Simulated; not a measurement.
# CrCl2, r2SCANh: a self-consistent calculation at fixed positions

Program: an electronic-structure code (development build), plane waves with its own PAW datasets. The cell is a known structure type with other elements put in, at an estimated volume. It was generated, and needn't be a real material.

## Input

Lengths are in Å, energies in eV and positions fractional. Keys for the starting density, mixing and convergence are left out.

```yaml
crystal:
  lattice:
    - [3.620463, 0.0, 0.0]
    - [-1.810231, 3.135415, 0.0]
    - [0.0, -2.090273, 5.904665]
  atoms:
    - { symbol: Cr, position: [0.0, 0.0, 0.0], spin: 3.0 }
    - { symbol: Cl, position: [0.25, 0.5, 0.75], spin: 0.0 }
    - { symbol: Cl, position: [0.75, 0.5, 0.25], spin: 0.0 }
kpoints:
  mp_grid: { grid: [6, 6, 3], shift: [0, 0, 0] }
magnetization:
  spin_polarized: true
scf:
  occupations: { method: gaussian, width: 0.0705 }
hamiltonian:
  pseudopotentials: { kind: paw }
  xc: r2scanh
basis:
  ecutwfc: 500
```

## Result

- Free energy: -5553.1263 eV per cell, -1851.0421 eV per atom (its zero depends on the PAW datasets)
- Energy extrapolated to zero smearing: -5553.1263 eV per cell
- Valence electrons: 28
- k-points at the start of the run: 34
- Spin: collinear
- Total spin moment of the cell: about 4.0 μB

Electrons near each atom are the smooth valence density's integral over a sphere (radii in Å: Cr 1.40, Cl 1.28). The spheres may overlap, only waves up to 11 Å⁻¹ are summed, and the values aren't ionic charges. The spin moments are the program's own, from other spheres that don't overlap.

| Atom | Electrons | Spin moment, μB |
|---|---|---|
| Cr 1 | 12.84 | 3.58 |
| Cl 2 | 6.26 | 0.02 |
| Cl 3 | 6.26 | 0.02 |

Long-wave Fourier components of the smooth valence density, as the integral over the cell of the density times exp(-iG·r), in electrons:

| h k l | d, Å | Re | Im |
|---|---|---|---|
| 0 0 1 | 5.905 | 12.2 | 0.00 |
| 0 1 -1 | 3.087 | 9.44 | 0.00 |
| 1 0 0 | 3.087 | 9.49 | 0.00 |
| 1 -1 0 | 3.087 | 9.49 | 0.00 |
| 0 1 0 | 2.956 | 2.39 | 0.00 |
| 1 0 -1 | 2.956 | 2.38 | 0.00 |
| 1 -1 1 | 2.956 | 2.38 | 0.00 |
| 0 0 2 | 2.952 | 2.44 | 0.00 |
| 0 1 -2 | 2.559 | 13.6 | 0.00 |
| 1 0 1 | 2.559 | 13.8 | 0.00 |
| 1 -1 -1 | 2.559 | 13.8 | 0.00 |
| 0 1 1 | 2.348 | 7.77 | 0.00 |
| 1 0 -2 | 2.348 | 7.72 | 0.00 |
| 1 -1 2 | 2.348 | 7.72 | 0.00 |

This state isn't known to be the ground state.
